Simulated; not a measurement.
# Cr2O6K2, PBEsol: a self-consistent calculation at fixed positions

Program: an electronic-structure code (development build), plane waves with its own PAW datasets. The cell is a known structure type with other elements put in, at an estimated volume. It was generated, and needn't be a real material.

## Input

Lengths are in Å, energies in eV and positions fractional. Keys for the starting density, mixing and convergence are left out.

```yaml
crystal:
  lattice:
    - [3.69881636, 0.0, 0.0]
    - [0.0, 3.69881636, 0.0]
    - [0.0, 0.0, 7.39763273]
  atoms:
    - { symbol: Cr, position: [0.0, 0.0, 0.0], spin: 1.0 }
    - { symbol: Cr, position: [0.0, 0.0, 0.5], spin: 1.0 }
    - { symbol: O, position: [0.5, 0.0, 0.0] }
    - { symbol: O, position: [0.5, 0.0, 0.5] }
    - { symbol: O, position: [0.0, 0.5, 0.0] }
    - { symbol: O, position: [0.0, 0.5, 0.5] }
    - { symbol: O, position: [0.0, 0.0, 0.25] }
    - { symbol: O, position: [0.0, 0.0, 0.75] }
    - { symbol: K, position: [0.5, 0.5, 0.25] }
    - { symbol: K, position: [0.5, 0.5, 0.75] }
kpoints:
  mp_grid: { grid: [5, 5, 3], shift: [0.5, 0.5, 0.0] }
magnetization:
  spin_polarized: true
scf:
  occupations: { method: fermi_dirac }
hamiltonian:
  pseudopotentials: { kind: paw }
  xc: pbesol
basis:
  ecutwfc: 420
```

## Result

- Free energy: -13097.9765 eV per cell, -1309.7976 eV per atom (its zero depends on the PAW datasets)
- Energy extrapolated to zero smearing: -13097.9426 eV per cell
- Valence electrons: 82
- k-points at the start of the run: 12
- Spin: collinear, with every site's spin moment under 0.01 μB

Electrons near each atom are the smooth valence density's integral over a sphere (radii in Å: Cr 1.40, O 0.95, K 1.40). The spheres may overlap, only waves up to 11 Å⁻¹ are summed, and the values aren't ionic charges.

| Atom | Electrons |
|---|---|
| Cr 1 | 15.34 |
| Cr 2 | 15.34 |
| O 3 | 5.69 |
| O 4 | 5.69 |
| O 5 | 5.69 |
| O 6 | 5.69 |
| O 7 | 5.69 |
| O 8 | 5.69 |
| K 9 | 8.07 |
| K 10 | 8.07 |

Long-wave Fourier components of the smooth valence density, as its integral over the cell times exp(-iG·r), in electrons:

| h k l | d, Å | Re | Im |
|---|---|---|---|
| 0 0 2 | 3.699 | 18.5 | 0.00 |
| 0 1 0 | 3.699 | 18.5 | 0.00 |
| 1 0 0 | 3.699 | 18.5 | 0.00 |
| 0 1 2 | 2.615 | 17.3 | 0.00 |
| 0 1 -2 | 2.615 | 17.3 | 0.00 |
| 1 0 2 | 2.615 | 17.3 | 0.00 |
| 1 0 -2 | 2.615 | 17.3 | 0.00 |
| 1 1 0 | 2.615 | 17.4 | 0.00 |
| 1 -1 0 | 2.615 | 17.4 | 0.00 |
| 1 1 2 | 2.135 | -12.3 | 0.00 |
| 1 1 -2 | 2.135 | -12.3 | 0.00 |
| 1 -1 2 | 2.135 | -12.3 | 0.00 |
| 1 -1 -2 | 2.135 | -12.3 | 0.00 |
| 0 0 4 | 1.849 | 32.8 | 0.00 |

This state isn't known to be the ground state.
